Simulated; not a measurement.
# Sn2Ca4, a composed functional: a self-consistent calculation at fixed positions

Program: an electronic-structure code (development build), plane waves with its own PAW datasets. The cell is a known structure type with other elements put in, then strained and with its atoms displaced. It was generated, and needn't be a real material.

## Input

Lengths are in Å, energies in eV and positions fractional. Keys for the starting density, mixing and convergence are left out.

```yaml
crystal:
  lattice:
    - [0.020709, 4.609507, -0.012559]
    - [4.678604, 0.020709, -0.008654]
    - [2.364777, 2.337052, -8.011208]
  atoms:
    - { symbol: Sn, position: [0.143615, 0.134633, 0.739187] }
    - { symbol: Ca, position: [0.617519, 0.600129, 0.671111] }
    - { symbol: Ca, position: [0.30353, 0.328877, 0.356701] }
    - { symbol: Ca, position: [0.513201, 0.987984, 0.997194] }
    - { symbol: Ca, position: [0.957146, 0.453668, 0.007714] }
    - { symbol: Sn, position: [0.821904, 0.872662, 0.294205] }
kpoints:
  mp_grid: { grid: [4, 4, 3], shift: [0.5, 0.5, 0.0] }
magnetization:
  spin_polarized: false
scf:
  occupations: { method: fermi_dirac }
  lower_state_search: "off"
hamiltonian:
  pseudopotentials: { kind: paw }
  xc: { exchange: rpbe, correlation: lyp }
basis:
  ecutwfc: 420
```

## Result

- Free energy: -19348.6414 eV per cell, -3224.7736 eV per atom (its zero depends on the PAW datasets)
- Energy extrapolated to zero smearing: -19348.5280 eV per cell
- Valence electrons: 68
- k-points at the start of the run: 24
- Spin: not polarised

Electrons near each atom are the smooth valence density's integral over a sphere (radii in Å: Sn 1.40, Ca 1.40). The spheres may overlap, only waves up to 11 Å⁻¹ are summed, and the values aren't ionic charges.

| Atom | Electrons |
|---|---|
| Sn 1 | 12.48 |
| Ca 2 | 8.50 |
| Ca 3 | 8.44 |
| Ca 4 | 8.59 |
| Ca 5 | 8.59 |
| Sn 6 | 12.40 |

Long-wave Fourier components of the smooth valence density, as its integral over the cell times exp(-iG·r), in electrons:

| h k l | d, Å | Re | Im |
|---|---|---|---|
| 0 0 1 | 8.001 | 3.69 | 1.06 |
| 0 1 1 | 4.495 | 9.42 | -3.34 |
| 0 1 0 | 4.486 | 5.67 | -4.08 |
| 1 0 1 | 4.436 | 10.3 | 1.21 |
| 1 0 0 | 4.423 | 3.38 | 1.82 |
| 0 0 2 | 4.000 | -10.4 | 4.52 |
| 0 1 2 | 3.524 | -4.04 | 3.91 |
| 0 1 -1 | 3.511 | -3.31 | 0.78 |
| 1 0 2 | 3.497 | -2.24 | 3.78 |
| 1 0 -1 | 3.478 | -5.21 | 3.08 |
| 1 1 1 | 3.298 | 17.0 | 0.91 |
| 1 -1 0 | 3.269 | 17.1 | 3.63 |
| 1 1 2 | 3.056 | -20.7 | -5.08 |
| 1 1 0 | 3.042 | -17.5 | -4.66 |

This state isn't known to be the ground state.
